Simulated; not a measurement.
# ScAgB2YIr3, PBE: a self-consistent calculation at fixed positions

Program: an electronic-structure code (development build), plane waves with its own PAW datasets. The cell is a stack of two films. It was generated, and needn't be a real material.

## Input

Lengths are in Å, energies in eV and positions fractional. Keys for the starting density, mixing and convergence are left out.

```yaml
crystal:
  lattice:
    - [3.342393, -0.004769, 0.035845]
    - [0.016755, -5.291242, 0.009585]
    - [0.085377, -0.014348, 7.924667]
  atoms:
    - { symbol: Sc, position: [0.880712, 0.40928, 0.180429] }
    - { symbol: Ag, position: [0.39209, 0.89715, 0.12042] }
    - { symbol: B, position: [0.036022, 0.487357, 0.610104] }
    - { symbol: B, position: [0.06104, 0.005711, 0.820704] }
    - { symbol: "Y", position: [0.034682, 0.026436, 0.398362] }
    - { symbol: Ir, position: [0.636839, 0.727921, 0.727795] }
    - { symbol: Ir, position: [0.549762, 0.495704, 0.475408] }
    - { symbol: Ir, position: [0.561237, 0.194337, 0.728394] }
kpoints:
  mp_grid: { grid: [5, 4, 3], shift: [0.5, 0.0, 0.0] }
magnetization:
  spin_polarized: false
scf:
  occupations: { method: fermi_dirac }
  lower_state_search: "off"
hamiltonian:
  pseudopotentials: { kind: paw }
  xc: pbe
basis:
  ecutwfc: 420
```

## Result

- Free energy: -49691.3857 eV per cell, -6211.4232 eV per atom (its zero depends on the PAW datasets)
- Energy extrapolated to zero smearing: -49691.2956 eV per cell
- Valence electrons: 98
- k-points at the start of the run: 31
- Spin: not polarised

Electrons near each atom are the smooth valence density's integral over a sphere (radii in Å: Sc 1.40, Ag 1.40, B 1.15, Y 1.40, Ir 1.40). The spheres may overlap, only waves up to 11 Å⁻¹ are summed, and the values aren't ionic charges.

| Atom | Electrons |
|---|---|
| Sc 1 | 9.54 |
| Ag 2 | 18.10 |
| B 3 | 3.44 |
| B 4 | 2.92 |
| Y 5 | 9.03 |
| Ir 6 | 16.30 |
| Ir 7 | 16.60 |
| Ir 8 | 16.31 |

Long-wave Fourier components of the smooth valence density, as its integral over the cell times exp(-iG·r), in electrons:

| h k l | d, Å | Re | Im |
|---|---|---|---|
| 0 0 1 | 7.923 | -11.3 | 5.73 |
| 0 1 0 | 5.291 | 2.63 | 3.81 |
| 0 1 1 | 4.407 | 16.4 | 4.80 |
| 0 1 -1 | 4.393 | 14.1 | 7.69 |
| 0 0 2 | 3.962 | -15.1 | -17.3 |
| 1 0 0 | 3.342 | -24.5 | 9.77 |
| 0 1 2 | 3.177 | -1.06 | -0.71 |
| 0 1 -2 | 3.166 | -13.9 | 4.14 |
| 1 0 1 | 3.103 | -10.9 | -20.7 |
| 1 0 -1 | 3.056 | 14.2 | 4.93 |
| 1 1 0 | 2.831 | 3.02 | -19.8 |
| 1 -1 0 | 2.820 | -2.69 | -6.84 |
| 1 1 1 | 2.683 | -28.4 | -13.2 |
| 1 -1 1 | 2.670 | -21.4 | 12.8 |

This state isn't known to be the ground state.
